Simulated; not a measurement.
# F8Cs2Au2, a composed functional: a self-consistent calculation at fixed positions

Program: an electronic-structure code (development build), plane waves with its own PAW datasets. The cell is a known structure type with other elements put in, at an estimated volume. It was generated, and needn't be a real material.

## Input

Lengths are in Å, energies in eV and positions fractional. Keys for the starting density, mixing and convergence are left out.

```yaml
crystal:
  lattice:
    - [6.57324, 0.0, 0.0]
    - [0.0, 4.855046, 0.0]
    - [-3.159014, 0.0, 7.850362]
  atoms:
    - { symbol: F, position: [0.5457, 0.956, 0.704] }
    - { symbol: F, position: [0.4543, 0.456, 0.296] }
    - { symbol: Cs, position: [0.09711, 0.7934, 0.78213] }
    - { symbol: Cs, position: [0.90289, 0.2934, 0.21787] }
    - { symbol: F, position: [0.494, 0.3642, 0.8738] }
    - { symbol: F, position: [0.506, 0.8642, 0.1262] }
    - { symbol: Au, position: [0.54168, 0.2912, 0.68915] }
    - { symbol: Au, position: [0.45832, 0.7912, 0.31085] }
    - { symbol: F, position: [0.8398, 0.315, 0.8337] }
    - { symbol: F, position: [0.1602, 0.815, 0.1663] }
    - { symbol: F, position: [0.2339, 0.283, 0.5867] }
    - { symbol: F, position: [0.7661, 0.783, 0.4133] }
kpoints:
  mp_grid: { grid: [3, 4, 3], shift: [0.5, 0.5, 0.0] }
magnetization:
  spin_polarized: false
scf:
  occupations: { method: fermi_dirac }
  lower_state_search: "off"
hamiltonian:
  pseudopotentials: { kind: paw }
  xc: { exchange: b88, correlation: pbe }
basis:
  ecutwfc: 420
```

## Result

- Free energy: -44232.7401 eV per cell, -3686.0617 eV per atom (its zero depends on the PAW datasets)
- Energy extrapolated to zero smearing: -44232.6242 eV per cell
- Valence electrons: 112
- k-points at the start of the run: 10
- Spin: not polarised

Electrons near each atom are the smooth valence density's integral over a sphere (radii in Å: F 0.96, Cs 1.40, Au 1.40). The spheres may overlap, only waves up to 11 Å⁻¹ are summed, and the values aren't ionic charges.

| Atom | Electrons |
|---|---|
| F 1 | 7.03 |
| F 2 | 7.03 |
| Cs 3 | 6.70 |
| Cs 4 | 6.70 |
| F 5 | 6.89 |
| F 6 | 6.89 |
| Au 7 | 19.73 |
| Au 8 | 19.73 |
| F 9 | 6.74 |
| F 10 | 6.74 |
| F 11 | 6.74 |
| F 12 | 6.74 |

Long-wave Fourier components of the smooth valence density, as its integral over the cell times exp(-iG·r), in electrons:

| h k l | d, Å | Re | Im |
|---|---|---|---|
| 0 0 1 | 7.850 | -9.11 | 0.00 |
| 1 0 0 | 6.098 | -38.6 | 0.00 |
| 1 0 -1 | 6.028 | 17.3 | 0.00 |
| 0 1 1 | 4.129 | 35.8 | -4.27 |
| 0 1 -1 | 4.129 | -35.8 | 4.27 |
| 1 0 1 | 4.127 | 1.75 | 0.00 |
| 1 0 -2 | 4.062 | 29.8 | 0.00 |
| 0 0 2 | 3.925 | -38.9 | 0.00 |
| 1 1 0 | 3.798 | 7.99 | -1.20 |
| 1 -1 0 | 3.798 | -7.99 | -1.20 |
| 1 1 -1 | 3.781 | 41.1 | -5.33 |
| 1 -1 -1 | 3.781 | -41.1 | -5.33 |
| 2 0 -1 | 3.286 | -10.7 | 0.00 |
| 1 1 1 | 3.144 | -11.4 | -3.96 |

This state isn't known to be the ground state.
